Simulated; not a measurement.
# Ga2MnCo, PBE: a self-consistent calculation at fixed positions

Program: an electronic-structure code (development build), plane waves with its own PAW datasets. The cell is strained, with displaced atoms. It was generated, and needn't be a real material.

## Input

Lengths are in Å, energies in eV and positions fractional. Keys for the starting density, mixing and convergence are left out.

```yaml
crystal:
  lattice:
    - [-0.064373, 3.021411, 3.02715]
    - [2.866792, 0.061005, 2.901772]
    - [2.936839, 2.96608, -0.009042]
  atoms:
    - { symbol: Ga, position: [0.290964, 0.252715, 0.260223] }
    - { symbol: Ga, position: [0.751956, 0.724948, 0.768557] }
    - { symbol: Mn, position: [0.499728, 0.530875, 0.47431], spin: 4.5, spin_axis: [1.0, 0.0, 0.0] }
    - { symbol: Co, position: [0.987023, 0.976498, 0.000593], spin: 3, spin_axis: [1.0, 0.0, 0.0] }
kpoints:
  mp_grid: { grid: [5, 5, 5], shift: [0.0, 0.0, 0.5] }
magnetization:
  noncollinear: true
  spin_orbit: false
  spin_spiral: { q: [0.2, 0.0, 0.0] }
scf:
  occupations: { method: fermi_dirac }
hamiltonian:
  pseudopotentials: { kind: paw }
  xc: pbe
basis:
  ecutwfc: 420
```

## Result

- Free energy: -16591.1392 eV per cell, -4147.7848 eV per atom (its zero depends on the PAW datasets)
- Energy extrapolated to zero smearing: -16591.0674 eV per cell
- Valence electrons: 58
- k-points at the start of the run: 63
- Spin: spinor wavefunctions

Electrons near each atom are the smooth valence density's integral over a sphere (radii in Å: Ga 1.40, Mn 1.40, Co 1.39). The spheres may overlap, only waves up to 11 Å⁻¹ are summed, and the values aren't ionic charges. The spin moments are the program's own, under a smooth weight round each atom that overlaps its neighbours', so an atom can show some of a neighbour's spin and they needn't add up to the total. Each is in the spiral's frame at its atom.

| Atom | Electrons | Spin moment (x, y, z), μB |
|---|---|---|
| Ga 1 | 12.47 | 0.01, 0.01, 0.00 |
| Ga 2 | 12.45 | 0.00, 0.00, 0.00 |
| Mn 3 | 14.71 | 2.42, 0.02, 0.00 |
| Co 4 | 16.90 | 0.22, -0.01, 0.00 |

Long-wave Fourier components of the smooth valence density, as its integral over the cell times exp(-iG·r), in electrons:

| h k l | d, Å | Re | Im |
|---|---|---|---|
| 1 0 0 | 3.506 | -0.21 | 1.42 |
| 0 0 1 | 3.421 | 2.88 | -1.93 |
| 1 1 1 | 3.405 | 5.40 | 2.83 |
| 0 1 0 | 3.314 | 0.63 | 4.01 |
| 1 1 0 | 2.965 | 4.78 | 2.02 |
| 1 0 1 | 2.962 | 5.22 | 6.74 |
| 0 1 1 | 2.932 | 4.72 | 1.83 |
| 2 1 1 | 2.138 | 30.9 | -1.15 |
| 1 0 -1 | 2.134 | 32.3 | -1.05 |
| 1 1 2 | 2.087 | 31.0 | -0.24 |
| 1 -1 0 | 2.080 | 31.4 | -2.04 |
| 0 1 -1 | 2.055 | 30.7 | 1.05 |
| 1 2 1 | 2.039 | 29.9 | 0.70 |
| 2 1 0 | 1.828 | 5.80 | 3.17 |

This state isn't known to be the ground state.
